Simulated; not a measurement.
# Sc4Pt6Ge4, PBE: a self-consistent calculation at fixed positions

Program: an electronic-structure code (development build), plane waves with its own PAW datasets. The cell is a known structure type with other elements put in, then strained and with its atoms displaced. It was generated, and needn't be a real material.

## Input

Lengths are in Å, energies in eV and positions fractional. Keys for the starting density, mixing and convergence are left out.

```yaml
crystal:
  lattice:
    - [6.578167, 0.00821, 0.001736]
    - [0.011226, 8.970115, 0.001319]
    - [0.001103, 0.000613, 4.174104]
  atoms:
    - { symbol: Sc, position: [0.375395, 0.17862, 0.983343] }
    - { symbol: Sc, position: [0.610775, 0.829962, 0.02208] }
    - { symbol: Sc, position: [0.882557, 0.320796, 0.011706] }
    - { symbol: Sc, position: [0.120433, 0.662373, 0.023088] }
    - { symbol: Pt, position: [0.190472, 0.396551, 0.515963] }
    - { symbol: Pt, position: [0.836989, 0.584539, 0.515421] }
    - { symbol: Pt, position: [0.694158, 0.086457, 0.495802] }
    - { symbol: Pt, position: [0.305376, 0.904854, 0.530025] }
    - { symbol: Pt, position: [0.995807, 0.015174, 0.968875] }
    - { symbol: Pt, position: [0.509619, 0.501662, 0.037588] }
    - { symbol: Ge, position: [0.096895, 0.127904, 0.455455] }
    - { symbol: Ge, position: [0.934024, 0.853744, 0.44986] }
    - { symbol: Ge, position: [0.577341, 0.334053, 0.487331] }
    - { symbol: Ge, position: [0.385845, 0.663672, 0.52141] }
kpoints:
  mp_grid: { grid: [3, 2, 4], shift: [0.5, 0.5, 0.5] }
magnetization:
  spin_polarized: false
scf:
  occupations: { method: fermi_dirac }
  lower_state_search: "off"
hamiltonian:
  pseudopotentials: { kind: paw }
  xc: pbe
basis:
  ecutwfc: 420
```

## Result

- Free energy: -100873.3231 eV per cell, -7205.2374 eV per atom (its zero depends on the PAW datasets)
- Energy extrapolated to zero smearing: -100873.2367 eV per cell
- Valence electrons: 208
- k-points at the start of the run: 12
- Spin: not polarised

Electrons near each atom are the smooth valence density's integral over a sphere (radii in Å: Sc 1.40, Pt 1.40, Ge 1.40). The spheres may overlap, only waves up to 11 Å⁻¹ are summed, and the values aren't ionic charges.

| Atom | Electrons |
|---|---|
| Sc 1 | 9.50 |
| Sc 2 | 9.42 |
| Sc 3 | 9.48 |
| Sc 4 | 9.56 |
| Pt 5 | 17.01 |
| Pt 6 | 16.91 |
| Pt 7 | 17.07 |
| Pt 8 | 17.24 |
| Pt 9 | 17.26 |
| Pt 10 | 17.03 |
| Ge 11 | 13.64 |
| Ge 12 | 13.40 |
| Ge 13 | 13.41 |
| Ge 14 | 13.43 |

Long-wave Fourier components of the smooth valence density, as its integral over the cell times exp(-iG·r), in electrons:

| h k l | d, Å | Re | Im |
|---|---|---|---|
| 0 1 0 | 8.970 | 3.63 | -2.20 |
| 1 0 0 | 6.578 | 4.40 | -5.15 |
| 1 1 0 | 5.311 | 24.9 | 1.22 |
| 1 -1 0 | 5.298 | 18.7 | -1.21 |
| 0 2 0 | 4.485 | 17.6 | -2.14 |
| 0 0 1 | 4.174 | -40.2 | -3.63 |
| 0 1 1 | 3.785 | -3.49 | -0.15 |
| 0 1 -1 | 3.784 | -2.41 | -2.86 |
| 1 2 0 | 3.710 | 12.3 | -1.08 |
| 1 -2 0 | 3.701 | 0.91 | 9.60 |
| 1 0 1 | 3.525 | 1.77 | 4.03 |
| 1 0 -1 | 3.524 | -7.27 | 5.85 |
| 2 0 0 | 3.289 | 11.1 | 1.32 |
| 1 1 1 | 3.283 | 10.4 | -7.35 |

This state isn't known to be the ground state.
